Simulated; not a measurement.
# Y3Ga3Mg3SmAl2Si2, PBE: a self-consistent calculation at fixed positions

Program: an electronic-structure code (development build), plane waves with its own PAW datasets. The cell is a stack of two films. It was generated, and needn't be a real material.

## Input

Lengths are in Å, energies in eV and positions fractional. Keys for the starting density, mixing and convergence are left out.

```yaml
crystal:
  lattice:
    - [4.304252, 0.017895, 0.008774]
    - [-0.029038, -7.017944, -0.013949]
    - [0.022015, 0.021568, 10.802502]
  atoms:
    - { symbol: "Y", position: [0.855487, 0.873268, 0.282988] }
    - { symbol: "Y", position: [0.855142, 0.360241, 0.196072] }
    - { symbol: "Y", position: [0.897313, 0.193707, 0.538781] }
    - { symbol: Ga, position: [0.328637, 0.635346, 0.137323] }
    - { symbol: Ga, position: [0.383401, 0.161804, 0.331163] }
    - { symbol: Ga, position: [0.907495, 0.655133, 0.550109] }
    - { symbol: Mg, position: [0.374686, 0.013995, 0.08338] }
    - { symbol: Mg, position: [0.394596, 0.516128, 0.392825] }
    - { symbol: Mg, position: [0.354307, 0.903529, 0.54078] }
    - { symbol: Sm, position: [0.561496, 0.228734, 0.828151] }
    - { symbol: Al, position: [0.064995, 0.859189, 0.710633] }
    - { symbol: Al, position: [0.046843, 0.566384, 0.90614] }
    - { symbol: Si, position: [0.052275, 0.493093, 0.708242] }
    - { symbol: Si, position: [0.059932, 0.967109, 0.927967] }
kpoints:
  mp_grid: { grid: [4, 3, 2], shift: [0.5, 0.5, 0.0] }
magnetization:
  spin_polarized: false
scf:
  occupations: { method: fermi_dirac }
  lower_state_search: "off"
hamiltonian:
  pseudopotentials: { kind: paw }
  xc: pbe
basis:
  ecutwfc: 420
```

## Result

- Free energy: -39252.0665 eV per cell, -2803.7190 eV per atom (its zero depends on the PAW datasets)
- Energy extrapolated to zero smearing: -39251.5492 eV per cell
- Valence electrons: 132
- k-points at the start of the run: 12
- Spin: not polarised

Electrons near each atom are the smooth valence density's integral over a sphere (radii in Å: Y 1.40, Ga 1.40, Mg 1.40, Sm 1.40, Al 1.40, Si 1.40). The spheres may overlap, only waves up to 11 Å⁻¹ are summed, and the values aren't ionic charges.

| Atom | Electrons |
|---|---|
| Y 1 | 8.86 |
| Y 2 | 8.87 |
| Y 3 | 8.93 |
| Ga 4 | 12.01 |
| Ga 5 | 12.24 |
| Ga 6 | 12.42 |
| Mg 7 | 9.25 |
| Mg 8 | 9.01 |
| Mg 9 | 9.29 |
| Sm 10 | 13.68 |
| Al 11 | 2.34 |
| Al 12 | 2.05 |
| Si 13 | 3.69 |
| Si 14 | 3.32 |

Long-wave Fourier components of the smooth valence density, as its integral over the cell times exp(-iG·r), in electrons:

| h k l | d, Å | Re | Im |
|---|---|---|---|
| 0 0 1 | 10.802 | -16.0 | -19.7 |
| 0 1 0 | 7.018 | 4.21 | -5.78 |
| 0 1 -1 | 5.896 | -3.06 | -7.32 |
| 0 1 1 | 5.874 | 7.11 | -4.08 |
| 0 0 2 | 5.401 | -0.21 | -5.10 |
| 1 0 0 | 4.304 | -10.4 | -10.4 |
| 0 1 -2 | 4.288 | -18.2 | 10.7 |
| 0 1 2 | 4.272 | 25.9 | 17.6 |
| 1 0 1 | 4.004 | -22.4 | 2.40 |
| 1 0 -1 | 3.993 | 0.94 | -12.3 |
| 1 -1 0 | 3.683 | -16.4 | -17.2 |
| 1 1 0 | 3.655 | -0.36 | 7.97 |
| 0 0 3 | 3.601 | -20.9 | 6.43 |
| 0 2 0 | 3.509 | -3.67 | -17.0 |

This state isn't known to be the ground state.
